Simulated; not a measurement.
# C4B4Tb2, PBE +U: a self-consistent calculation at fixed positions

Program: an electronic-structure code (development build), plane waves with its own PAW datasets. The cell is a known structure type with other elements put in, at an estimated volume. It was generated, and needn't be a real material.

## Input

Lengths are in Å, energies in eV and positions fractional. Keys for the starting density, mixing and convergence are left out.

```yaml
crystal:
  lattice:
    - [5.405372, 0.0, 0.0]
    - [0.0, 5.405372, 0.0]
    - [0.0, 0.0, 3.584019]
  atoms:
    - { symbol: C, position: [0.163, 0.663, 0.5] }
    - { symbol: C, position: [0.337, 0.163, 0.5] }
    - { symbol: C, position: [0.837, 0.337, 0.5] }
    - { symbol: C, position: [0.663, 0.837, 0.5] }
    - { symbol: B, position: [0.364, 0.864, 0.5] }
    - { symbol: B, position: [0.136, 0.364, 0.5] }
    - { symbol: B, position: [0.636, 0.136, 0.5] }
    - { symbol: B, position: [0.864, 0.636, 0.5] }
    - { symbol: Tb, position: [0.0, 0.0, 0.0], spin: 6.0 }
    - { symbol: Tb, position: [0.5, 0.5, 0.0], spin: -6.0 }
kpoints:
  mp_grid: { grid: [4, 4, 5], shift: [0.0, 0.0, 0.0] }
magnetization:
  spin_polarized: true
scf:
  occupations: { method: gaussian, width: 0.0176 }
hamiltonian:
  pseudopotentials: { kind: paw }
  xc: pbe
  hubbard:
    sites: [{ species: Tb, l: f, u_eff: 5.33 }]
    projectors: all-electron-ortho-atomic
basis:
  ecutwfc: 420
```

## Result

- Free energy: -21518.4865 eV per cell, -2151.8486 eV per atom (its zero depends on the PAW datasets)
- Energy extrapolated to zero smearing: -21518.4863 eV per cell
- Valence electrons: 66
- k-points at the start of the run: 42 (the crystal's symmetry wasn't imposed)
- Spin: collinear
- Total spin moment of the cell: about 0.0 μB

Electrons near each atom are the smooth valence density's integral over a sphere (radii in Å: C 1.06, B 1.15, Tb 1.40). The spheres may overlap, only waves up to 11 Å⁻¹ are summed, and the values aren't ionic charges. The spin moments are the program's own, from other spheres that don't overlap.

| Atom | Electrons | Spin moment, μB |
|---|---|---|
| C 1 | 4.27 | 0.00 |
| C 2 | 4.27 | 0.00 |
| C 3 | 4.27 | 0.00 |
| C 4 | 4.27 | 0.00 |
| B 5 | 3.74 | 0.00 |
| B 6 | 3.74 | 0.00 |
| B 7 | 3.74 | 0.00 |
| B 8 | 3.74 | 0.00 |
| Tb 9 | 16.80 | 6.02 |
| Tb 10 | 16.80 | -6.02 |

Long-wave Fourier components of the smooth valence density, as its integral over the cell times exp(-iG·r), in electrons:

| h k l | d, Å | Re | Im |
|---|---|---|---|
| 1 1 0 | 3.822 | 20.6 | 0.00 |
| 1 -1 0 | 3.822 | 20.6 | 0.00 |
| 0 0 1 | 3.584 | 7.92 | 0.00 |
| 0 2 0 | 2.703 | 16.2 | 0.00 |
| 2 0 0 | 2.703 | 16.2 | 0.00 |
| 1 1 1 | 2.614 | 24.5 | 0.00 |
| 1 1 -1 | 2.614 | 24.5 | 0.00 |
| 1 -1 1 | 2.614 | 24.5 | 0.00 |
| 1 -1 -1 | 2.614 | 24.5 | 0.00 |
| 1 2 0 | 2.417 | -2.86 | 0.00 |
| 1 -2 0 | 2.417 | 2.85 | 0.00 |
| 2 1 0 | 2.417 | 2.86 | 0.00 |
| 2 -1 0 | 2.417 | -2.85 | 0.00 |
| 0 2 1 | 2.158 | 19.9 | 0.00 |

This state isn't known to be the ground state. An open f shell has many self-consistent states, and a run often ends in a higher one.
